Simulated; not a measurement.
# K4ZnAs2, PBE: a self-consistent calculation at fixed positions

Program: an electronic-structure code (development build), plane waves with its own PAW datasets. The cell is strained, with displaced atoms. It was generated, and needn't be a real material.

## Input

Lengths are in Å, energies in eV and positions fractional. Keys for the starting density, mixing and convergence are left out.

```yaml
crystal:
  lattice:
    - [5.719277, -0.005527, -0.017551]
    - [2.854453, 4.93071, 0.001994]
    - [2.830593, 1.661081, 8.80952]
  atoms:
    - { symbol: K, position: [0.793829, 0.783084, 0.629152] }
    - { symbol: K, position: [0.211412, 0.205389, 0.371686] }
    - { symbol: K, position: [0.60658, 0.618656, 0.153592] }
    - { symbol: K, position: [0.382149, 0.382051, 0.846816] }
    - { symbol: Zn, position: [0.002325, 0.996362, 0.002845] }
    - { symbol: As, position: [0.91037, 0.917855, 0.254883] }
    - { symbol: As, position: [0.079255, 0.088649, 0.752922] }
kpoints:
  mp_grid: { grid: [4, 4, 2], shift: [0.5, 0.5, 0.0] }
magnetization:
  spin_polarized: false
scf:
  occupations: { method: fermi_dirac }
  lower_state_search: "off"
hamiltonian:
  pseudopotentials: { kind: paw }
  xc: pbe
basis:
  ecutwfc: 420
```

## Result

- Free energy: -19185.5505 eV per cell, -2740.7929 eV per atom (its zero depends on the PAW datasets)
- Energy extrapolated to zero smearing: -19185.5498 eV per cell
- Valence electrons: 78
- k-points at the start of the run: 16
- Spin: not polarised

Electrons near each atom are the smooth valence density's integral over a sphere (radii in Å: K 1.40, Zn 1.40, As 1.40). The spheres may overlap, only waves up to 11 Å⁻¹ are summed, and the values aren't ionic charges.

| Atom | Electrons |
|---|---|
| K 1 | 7.83 |
| K 2 | 7.83 |
| K 3 | 7.83 |
| K 4 | 7.84 |
| Zn 5 | 11.56 |
| As 6 | 14.11 |
| As 7 | 14.12 |

Long-wave Fourier components of the smooth valence density, as its integral over the cell times exp(-iG·r), in electrons:

| h k l | d, Å | Re | Im |
|---|---|---|---|
| 0 0 1 | 8.815 | 9.27 | -0.18 |
| 1 0 0 | 4.874 | 25.7 | 0.15 |
| 1 1 1 | 4.857 | 26.1 | -0.65 |
| 0 1 0 | 4.846 | 25.7 | -0.07 |
| 1 1 0 | 4.635 | 12.2 | 0.05 |
| 0 1 1 | 4.629 | 13.1 | -0.92 |
| 1 0 1 | 4.626 | 12.3 | 0.04 |
| 0 0 2 | 4.407 | -20.4 | 0.90 |
| 1 0 -1 | 3.978 | -8.11 | -1.19 |
| 1 1 2 | 3.953 | -7.74 | -0.10 |
| 0 1 -1 | 3.946 | -8.19 | 0.60 |
| 1 1 -1 | 3.617 | 10.8 | 0.11 |
| 0 1 2 | 3.615 | 11.3 | 1.53 |
| 1 0 2 | 3.601 | 10.9 | -0.04 |

This state isn't known to be the ground state.
